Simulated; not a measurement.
# Yb2NiScAl4, PBE: a self-consistent calculation at fixed positions

Program: an electronic-structure code (development build), plane waves with its own PAW datasets. The cell is a crystal's, with a point defect. It was generated, and needn't be a real material.

## Input

Lengths are in Å, energies in eV and positions fractional. Keys for the starting density, mixing and convergence are left out.

```yaml
crystal:
  lattice:
    - [4.196095, 0.011058, 0.093895]
    - [2.084515, -5.034457, -0.126295]
    - [-0.158591, -0.239096, -7.048379]
  atoms:
    - { symbol: Yb, position: [0.421043, 0.188328, 0.762477] }
    - { symbol: Yb, position: [0.558301, 0.871833, 0.257751] }
    - { symbol: Ni, position: [0.691769, 0.587771, 0.742441] }
    - { symbol: Sc, position: [0.259927, 0.410816, 0.250687] }
    - { symbol: Al, position: [0.155589, 0.690031, 0.953297] }
    - { symbol: Al, position: [0.842373, 0.307595, 0.430051] }
    - { symbol: Al, position: [0.833856, 0.285311, 0.069438] }
    - { symbol: Al, position: [0.123373, 0.702346, 0.543145] }
kpoints:
  mp_grid: { grid: [5, 4, 3], shift: [0.5, 0.5, 0.5] }
magnetization:
  spin_polarized: false
scf:
  occupations: { method: fermi_dirac }
  lower_state_search: "off"
hamiltonian:
  pseudopotentials: { kind: paw }
  xc: pbe
basis:
  ecutwfc: 420
```

## Result

- Free energy: -37715.5025 eV per cell, -4714.4378 eV per atom (its zero depends on the PAW datasets)
- Energy extrapolated to zero smearing: -37715.3510 eV per cell
- Valence electrons: 89
- k-points at the start of the run: 30
- Spin: not polarised

Electrons near each atom are the smooth valence density's integral over a sphere (radii in Å: Yb 1.40, Ni 1.38, Sc 1.40, Al 1.40). The spheres may overlap, only waves up to 11 Å⁻¹ are summed, and the values aren't ionic charges.

| Atom | Electrons |
|---|---|
| Yb 1 | 22.08 |
| Yb 2 | 22.19 |
| Ni 3 | 17.63 |
| Sc 4 | 10.26 |
| Al 5 | 2.18 |
| Al 6 | 2.35 |
| Al 7 | 2.34 |
| Al 8 | 2.20 |

Long-wave Fourier components of the smooth valence density, as its integral over the cell times exp(-iG·r), in electrons:

| h k l | d, Å | Re | Im |
|---|---|---|---|
| 0 0 1 | 7.031 | -0.22 | 6.45 |
| 0 1 0 | 5.031 | -1.55 | -0.51 |
| 0 1 1 | 4.230 | 18.2 | -14.9 |
| 0 1 -1 | 3.966 | -16.7 | 9.70 |
| 1 0 0 | 3.874 | -37.1 | 4.37 |
| 1 1 0 | 3.866 | -35.2 | -3.87 |
| 0 0 2 | 3.515 | -54.6 | 3.24 |
| 1 0 -1 | 3.494 | 4.57 | 2.24 |
| 1 1 -1 | 3.409 | -0.78 | -0.88 |
| 1 1 1 | 3.366 | 0.95 | 4.72 |
| 1 0 1 | 3.301 | -5.23 | -5.48 |
| 0 1 2 | 2.978 | 0.96 | 2.63 |
| 0 1 -2 | 2.794 | -2.63 | -3.42 |
| 1 0 -2 | 2.696 | 31.1 | -1.54 |

This state isn't known to be the ground state.
